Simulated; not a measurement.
# Fe4Co4Si4, a composed functional: a self-consistent calculation at fixed positions

Program: an electronic-structure code (development build), plane waves with its own PAW datasets. The cell is a known structure type with other elements put in, at an estimated volume. It was generated, and needn't be a real material.

## Input

Lengths are in Å, energies in eV and positions fractional. Keys for the starting density, mixing and convergence are left out.

```yaml
crystal:
  lattice:
    - [5.82235, 0.0, 0.0]
    - [0.0, 3.693125, 0.0]
    - [0.0, 0.0, 6.856945]
  atoms:
    - { symbol: Fe, position: [0.0068, 0.25, 0.1806] }
    - { symbol: Fe, position: [0.4932, 0.75, 0.6806] }
    - { symbol: Fe, position: [0.5068, 0.25, 0.3194] }
    - { symbol: Fe, position: [0.9932, 0.75, 0.8194] }
    - { symbol: Co, position: [0.1372, 0.25, 0.5526] }
    - { symbol: Co, position: [0.3628, 0.75, 0.0526] }
    - { symbol: Co, position: [0.6372, 0.25, 0.9474] }
    - { symbol: Co, position: [0.8628, 0.75, 0.4474] }
    - { symbol: Si, position: [0.7493, 0.25, 0.6181] }
    - { symbol: Si, position: [0.7507, 0.75, 0.1181] }
    - { symbol: Si, position: [0.2493, 0.25, 0.8819] }
    - { symbol: Si, position: [0.2507, 0.75, 0.3819] }
kpoints:
  mp_grid: { grid: [3, 5, 3], shift: [0.0, 0.0, 0.0] }
magnetization:
  spin_polarized: false
scf:
  occupations: { method: tetrahedron }
  lower_state_search: "off"
hamiltonian:
  pseudopotentials: { kind: paw }
  xc: { exchange: { slater: 0.37, pbe: 0.63 }, correlation: lyp }
basis:
  ecutwfc: 420
```

## Result

- Free energy: -40649.2249 eV per cell, -3387.4354 eV per atom (its zero depends on the PAW datasets)
- Valence electrons: 148
- k-points at the start of the run: 12
- Spin: not polarised

Electrons near each atom are the smooth valence density's integral over a sphere (radii in Å: Fe 1.40, Co 1.39, Si 1.40). The spheres may overlap, only waves up to 11 Å⁻¹ are summed, and the values aren't ionic charges.

| Atom | Electrons |
|---|---|
| Fe 1 | 15.73 |
| Fe 2 | 15.73 |
| Fe 3 | 15.73 |
| Fe 4 | 15.73 |
| Co 5 | 17.16 |
| Co 6 | 17.16 |
| Co 7 | 17.16 |
| Co 8 | 17.16 |
| Si 9 | 3.92 |
| Si 10 | 3.92 |
| Si 11 | 3.92 |
| Si 12 | 3.92 |

Long-wave Fourier components of the smooth valence density, as its integral over the cell times exp(-iG·r), in electrons:

| h k l | d, Å | Re | Im |
|---|---|---|---|
| 1 0 1 | 4.438 | -13.2 | 0.00 |
| 1 0 -1 | 4.438 | -13.2 | 0.00 |
| 0 0 2 | 3.429 | 11.5 | 0.00 |
| 0 1 1 | 3.252 | -22.7 | 0.00 |
| 0 1 -1 | 3.252 | 22.7 | 0.00 |
| 1 0 2 | 2.954 | -20.6 | 0.00 |
| 1 0 -2 | 2.954 | 20.6 | 0.00 |
| 2 0 0 | 2.911 | 33.3 | 0.00 |
| 1 1 1 | 2.839 | 31.7 | 0.00 |
| 1 1 -1 | 2.839 | 31.7 | 0.00 |
| 1 -1 1 | 2.839 | -31.7 | 0.00 |
| 1 -1 -1 | 2.839 | -31.7 | 0.00 |
| 2 0 1 | 2.680 | 12.0 | 0.00 |
| 2 0 -1 | 2.680 | -12.0 | 0.00 |

This state isn't known to be the ground state.
